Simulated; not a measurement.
# Ga4Cl8H4C, r2SCAN: a self-consistent calculation at fixed positions

Program: an electronic-structure code (development build), plane waves with its own PAW datasets. The cell is a crystal's, with a point defect. It was generated, and needn't be a real material.

## Input

Lengths are in Å, energies in eV and positions fractional. Keys for the starting density, mixing and convergence are left out.

```yaml
crystal:
  lattice:
    - [6.302854, -0.009326, 0.119326]
    - [3.160397, -6.07979, 0.037784]
    - [0.427138, -0.037144, -9.736036]
  atoms:
    - { symbol: Ga, position: [0.328311, 0.737854, 0.423818] }
    - { symbol: Ga, position: [0.930684, 0.739468, 0.077971] }
    - { symbol: Ga, position: [0.668194, 0.261961, 0.57793] }
    - { symbol: Ga, position: [0.063879, 0.267404, 0.922145] }
    - { symbol: Cl, position: [0.963825, 0.782513, 0.418211] }
    - { symbol: Cl, position: [0.254887, 0.780983, 0.080717] }
    - { symbol: Cl, position: [0.040229, 0.217425, 0.581769] }
    - { symbol: Cl, position: [0.74403, 0.21725, 0.91872] }
    - { symbol: Cl, position: [0.438664, 0.635624, 0.643188] }
    - { symbol: Cl, position: [0.921075, 0.638981, 0.856709] }
    - { symbol: Cl, position: [0.56181, 0.362108, 0.361217] }
    - { symbol: Cl, position: [0.073944, 0.366899, 0.144889] }
    - { symbol: H, position: [0.414413, 0.877964, 0.367221] }
    - { symbol: H, position: [0.701372, 0.882636, 0.135032] }
    - { symbol: H, position: [0.581044, 0.119749, 0.633449] }
    - { symbol: H, position: [0.29456, 0.12277, 0.86842] }
    - { symbol: C, position: [0.350813, 0.492906, 0.863217] }
kpoints:
  mp_grid: { grid: [3, 3, 2], shift: [0.5, 0.5, 0.0] }
magnetization:
  spin_polarized: false
scf:
  occupations: { method: gaussian, width: 0.0237 }
  lower_state_search: "off"
hamiltonian:
  pseudopotentials: { kind: paw }
  xc: r2scan
total_charge: 1
basis:
  ecutwfc: 500
```

## Result

- Free energy: -24152.3616 eV per cell, -1420.7272 eV per atom (its zero depends on the PAW datasets)
- Energy extrapolated to zero smearing: -24152.3597 eV per cell
- Valence electrons: 115
- k-points at the start of the run: 10
- Spin: not polarised

Electrons near each atom are the smooth valence density's integral over a sphere (radii in Å: Ga 1.40, Cl 1.28, H 0.66, C 1.06). The spheres may overlap, only waves up to 11 Å⁻¹ are summed, and the values aren't ionic charges.

| Atom | Electrons |
|---|---|
| Ga 1 | 12.39 |
| Ga 2 | 12.35 |
| Ga 3 | 12.37 |
| Ga 4 | 12.34 |
| Cl 5 | 6.23 |
| Cl 6 | 6.18 |
| Cl 7 | 6.21 |
| Cl 8 | 6.19 |
| Cl 9 | 6.23 |
| Cl 10 | 6.23 |
| Cl 11 | 6.26 |
| Cl 12 | 6.23 |
| H 13 | 0.74 |
| H 14 | 0.72 |
| H 15 | 0.74 |
| H 16 | 0.72 |
| C 17 | 2.89 |

Long-wave Fourier components of the smooth valence density, as its integral over the cell times exp(-iG·r), in electrons:

| h k l | d, Å | Re | Im |
|---|---|---|---|
| 0 0 1 | 9.742 | 2.01 | 2.89 |
| 0 1 0 | 6.075 | -15.0 | -0.13 |
| 1 1 0 | 5.600 | 19.5 | 3.14 |
| 1 0 0 | 5.588 | 16.1 | -2.41 |
| 0 1 1 | 5.172 | 18.0 | -2.27 |
| 0 1 -1 | 5.138 | -22.3 | 2.57 |
| 1 1 1 | 4.910 | -22.1 | 2.82 |
| 1 0 1 | 4.887 | 21.9 | -2.71 |
| 0 0 2 | 4.871 | 30.2 | 2.92 |
| 1 0 -1 | 4.809 | 35.6 | 0.58 |
| 1 1 -1 | 4.803 | -35.9 | 0.16 |
| 0 1 2 | 3.814 | 2.82 | -2.64 |
| 0 1 -2 | 3.787 | 2.47 | 2.89 |
| 1 1 2 | 3.723 | 14.6 | 1.41 |

This state isn't known to be the ground state.
